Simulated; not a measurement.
# NF3, PBE: a self-consistent calculation at fixed positions

Program: an electronic-structure code (development build), plane waves with its own PAW datasets. The system is an isolated atom, molecule or cluster in a periodic box.

## Input

Lengths are in Å, energies in eV and positions fractional. Keys for the starting density, mixing and convergence are left out.

```yaml
crystal:
  lattice:
    - [9.56941, 0.0, 0.0]
    - [0.0, 9.990765, 0.0]
    - [0.0, 0.0, 10.159592]
  atoms:
    - { symbol: "N", position: [0.539224851, 0.53726566, 0.470865015] }
    - { symbol: F, position: [0.503166757, 0.515098567, 0.589828838] }
    - { symbol: F, position: [0.564532025, 0.417102368, 0.421577853] }
    - { symbol: F, position: [0.435467975, 0.582897632, 0.410171162] }
kpoints:
  mp_grid: { grid: [1, 1, 1], shift: [0.0, 0.0, 0.0] }
magnetization:
  spin_polarized: false
scf:
  occupations: { method: fermi_dirac }
  lower_state_search: "off"
hamiltonian:
  pseudopotentials: { kind: paw }
  xc: pbe
basis:
  ecutwfc: 420
```

## Result

- Free energy: -2801.8326 eV per cell, -700.4582 eV per atom (its zero depends on the PAW datasets)
- Energy extrapolated to zero smearing: -2801.8326 eV per cell
- Valence electrons: 26
- k-points at the start of the run: 1
- Spin: not polarised

Electrons near each atom are the smooth valence density's integral over a sphere (radii in Å: N 1.02, F 0.96). The spheres may overlap, only waves up to 11 Å⁻¹ are summed, and the values aren't ionic charges.

| Atom | Electrons |
|---|---|
| N 1 | 6.62 |
| F 2 | 6.95 |
| F 3 | 6.88 |
| F 4 | 6.99 |

Long-wave Fourier components of the smooth valence density, as its integral over the cell times exp(-iG·r), in electrons:

| h k l | d, Å | Re | Im |
|---|---|---|---|
| 0 0 1 | 10.160 | -22.2 | -4.10 |
| 0 1 0 | 9.991 | -23.2 | 1.74 |
| 1 0 0 | 9.569 | -23.9 | 1.34 |
| 0 1 1 | 7.123 | 19.9 | 1.63 |
| 0 1 -1 | 7.123 | 19.8 | -4.52 |
| 1 0 1 | 6.966 | 20.4 | 2.05 |
| 1 0 -1 | 6.966 | 20.4 | -4.74 |
| 1 1 0 | 6.911 | 23.7 | -2.87 |
| 1 -1 0 | 6.911 | 19.1 | 0.38 |
| 1 1 1 | 5.714 | -20.2 | -1.13 |
| 1 1 -1 | 5.714 | -20.1 | 6.31 |
| 1 -1 1 | 5.714 | -16.3 | -1.36 |
| 1 -1 -1 | 5.714 | -16.4 | 1.13 |
| 0 0 2 | 5.080 | 12.8 | 6.78 |

This state isn't known to be the ground state.
